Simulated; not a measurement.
# Sc2Fe2O6, PBEsol +U: a self-consistent calculation at fixed positions

Program: an electronic-structure code (development build), plane waves with its own PAW datasets. The cell matches entry 4122825 of the Crystallography Open Database, at 0.978 times its volume per atom.

## Input

Lengths are in Å, energies in eV and positions fractional. Keys for the starting density, mixing and convergence are left out.

```yaml
crystal:
  lattice:
    - [2.57912174, 1.48905967, 4.61096426]
    - [-2.57912174, 1.48905967, 4.61096426]
    - [0.0, -2.97810942, 4.61096426]
  atoms:
    - { symbol: Sc, position: [0.2105, 0.2105, 0.2105] }
    - { symbol: Sc, position: [0.7105, 0.7105, 0.7105] }
    - { symbol: Fe, position: [0.0, 0.0, 0.0] }
    - { symbol: Fe, position: [0.5, 0.5, 0.5] }
    - { symbol: O, position: [0.1205, 0.3997, 0.7933] }
    - { symbol: O, position: [0.7933, 0.1205, 0.3997] }
    - { symbol: O, position: [0.3997, 0.7933, 0.1205] }
    - { symbol: O, position: [0.2933, 0.8997, 0.6205] }
    - { symbol: O, position: [0.8997, 0.6205, 0.2933] }
    - { symbol: O, position: [0.6205, 0.2933, 0.8997] }
kpoints:
  mp_grid: { grid: [4, 4, 4], shift: [0.0, 0.0, 0.0] }
magnetization:
  spin_polarized: false
scf:
  occupations: { method: fermi_dirac }
  lower_state_search: "off"
hamiltonian:
  pseudopotentials: { kind: paw }
  xc: pbesol
  hubbard:
    projectors: all-electron-ortho-atomic
    sites: [{ species: Fe, l: d, u_eff: 1.28 }]
basis:
  ecutwfc: 420
```

## Result

- Free energy: -16490.5920 eV per cell, -1649.0592 eV per atom (its zero depends on the PAW datasets)
- Energy extrapolated to zero smearing: -16490.4055 eV per cell
- Valence electrons: 90
- k-points at the start of the run: 13
- Spin: not polarised

Electrons near each atom are the smooth valence density's integral over a sphere (radii in Å: Sc 1.40, Fe 1.40, O 0.95). The spheres may overlap, only waves up to 11 Å⁻¹ are summed, and the values aren't ionic charges.

| Atom | Electrons |
|---|---|
| Sc 1 | 10.17 |
| Sc 2 | 10.17 |
| Fe 3 | 16.13 |
| Fe 4 | 16.13 |
| O 5 | 5.68 |
| O 6 | 5.68 |
| O 7 | 5.68 |
| O 8 | 5.68 |
| O 9 | 5.68 |
| O 10 | 5.68 |

Eigenvalues of the Hubbard occupation matrices (for one spin):

- Fe 3 3d: 0.34 0.34 0.80 0.87 0.87
- Fe 4 3d: 0.34 0.34 0.80 0.87 0.87

Long-wave Fourier components of the smooth valence density, as its integral over the cell times exp(-iG·r), in electrons:

| h k l | d, Å | Re | Im |
|---|---|---|---|
| 1 0 1 | 3.752 | 14.3 | -10.0 |
| 0 1 1 | 3.752 | 14.3 | -10.0 |
| 1 1 0 | 3.752 | 14.3 | -10.0 |
| 1 1 2 | 2.735 | 24.7 | 9.36 |
| 2 1 1 | 2.735 | 24.7 | 9.36 |
| 1 2 1 | 2.735 | 24.7 | 9.36 |
| 0 1 -1 | 2.579 | 20.2 | 0.00 |
| 1 0 -1 | 2.579 | 20.2 | 0.00 |
| 1 -1 0 | 2.579 | 20.2 | 0.00 |
| 2 2 2 | 2.305 | 3.27 | 5.64 |
| 1 0 2 | 2.251 | -16.0 | 6.74 |
| 0 1 2 | 2.251 | 16.0 | -6.74 |
| 2 0 1 | 2.251 | 16.0 | -6.74 |
| 0 2 1 | 2.251 | -16.0 | 6.74 |

This state isn't known to be the ground state.
